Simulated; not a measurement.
# Sm2Cr2O8, PBE: a self-consistent calculation at fixed positions

Program: an electronic-structure code (development build), plane waves with its own PAW datasets. The cell matches entry 1008664 of the Crystallography Open Database, at 0.980 times its volume per atom.

## Input

Lengths are in Å, energies in eV and positions fractional. Keys for the starting density, mixing and convergence are left out.

```yaml
crystal:
  lattice:
    - [-3.601587, 3.601587, 3.157039]
    - [3.601587, -3.601587, 3.157039]
    - [3.601587, 3.601587, -3.157039]
  atoms:
    - { symbol: Sm, position: [0.0, 0.0, 0.0] }
    - { symbol: Sm, position: [0.75, 0.25, 0.5] }
    - { symbol: Cr, position: [0.5, 0.5, 0.0] }
    - { symbol: Cr, position: [0.25, 0.75, 0.5] }
    - { symbol: O, position: [0.514, 0.332, 0.182] }
    - { symbol: O, position: [0.082, 0.4, 0.318] }
    - { symbol: O, position: [0.15, 0.332, 0.818] }
    - { symbol: O, position: [0.082, 0.764, 0.682] }
    - { symbol: O, position: [0.236, 0.918, 0.318] }
    - { symbol: O, position: [0.668, 0.486, 0.818] }
    - { symbol: O, position: [0.6, 0.918, 0.682] }
    - { symbol: O, position: [0.668, 0.85, 0.182] }
kpoints:
  mp_grid: { grid: [4, 4, 4], shift: [0.0, 0.0, 0.0] }
magnetization:
  spin_polarized: false
scf:
  occupations: { method: fermi_dirac }
  lower_state_search: "off"
hamiltonian:
  pseudopotentials: { kind: paw }
  xc: pbe
basis:
  ecutwfc: 420
```

## Result

- Free energy: -27786.1389 eV per cell, -2315.5116 eV per atom (its zero depends on the PAW datasets)
- Energy extrapolated to zero smearing: -27785.3804 eV per cell
- Valence electrons: 108
- k-points at the start of the run: 13
- Spin: not polarised

Electrons near each atom are the smooth valence density's integral over a sphere (radii in Å: Sm 1.40, Cr 1.40, O 0.95). The spheres may overlap, only waves up to 11 Å⁻¹ are summed, and the values aren't ionic charges.

| Atom | Electrons |
|---|---|
| Sm 1 | 13.73 |
| Sm 2 | 13.73 |
| Cr 3 | 16.30 |
| Cr 4 | 16.30 |
| O 5 | 5.72 |
| O 6 | 5.72 |
| O 7 | 5.72 |
| O 8 | 5.72 |
| O 9 | 5.72 |
| O 10 | 5.72 |
| O 11 | 5.72 |
| O 12 | 5.72 |

Long-wave Fourier components of the smooth valence density, as its integral over the cell times exp(-iG·r), in electrons:

| h k l | d, Å | Re | Im |
|---|---|---|---|
| 0 1 0 | 4.748 | -1.51 | 1.51 |
| 0 1 -1 | 4.748 | -1.51 | -1.51 |
| 1 0 0 | 4.748 | -1.51 | -1.51 |
| 1 0 -1 | 4.748 | -1.51 | 1.51 |
| 1 -1 1 | 3.602 | 47.3 | 0.00 |
| 1 -1 -1 | 3.602 | 47.3 | 0.00 |
| 0 1 1 | 2.869 | -7.69 | -7.69 |
| 0 1 -2 | 2.869 | -7.69 | 7.69 |
| 1 0 1 | 2.869 | -7.69 | 7.69 |
| 1 0 -2 | 2.869 | -7.69 | -7.69 |
| 1 -2 0 | 2.869 | -7.69 | 7.69 |
| 1 -2 1 | 2.869 | -7.69 | -7.69 |
| 2 -1 0 | 2.869 | -7.69 | 7.69 |
| 2 -1 -1 | 2.869 | -7.69 | -7.69 |

This state isn't known to be the ground state.
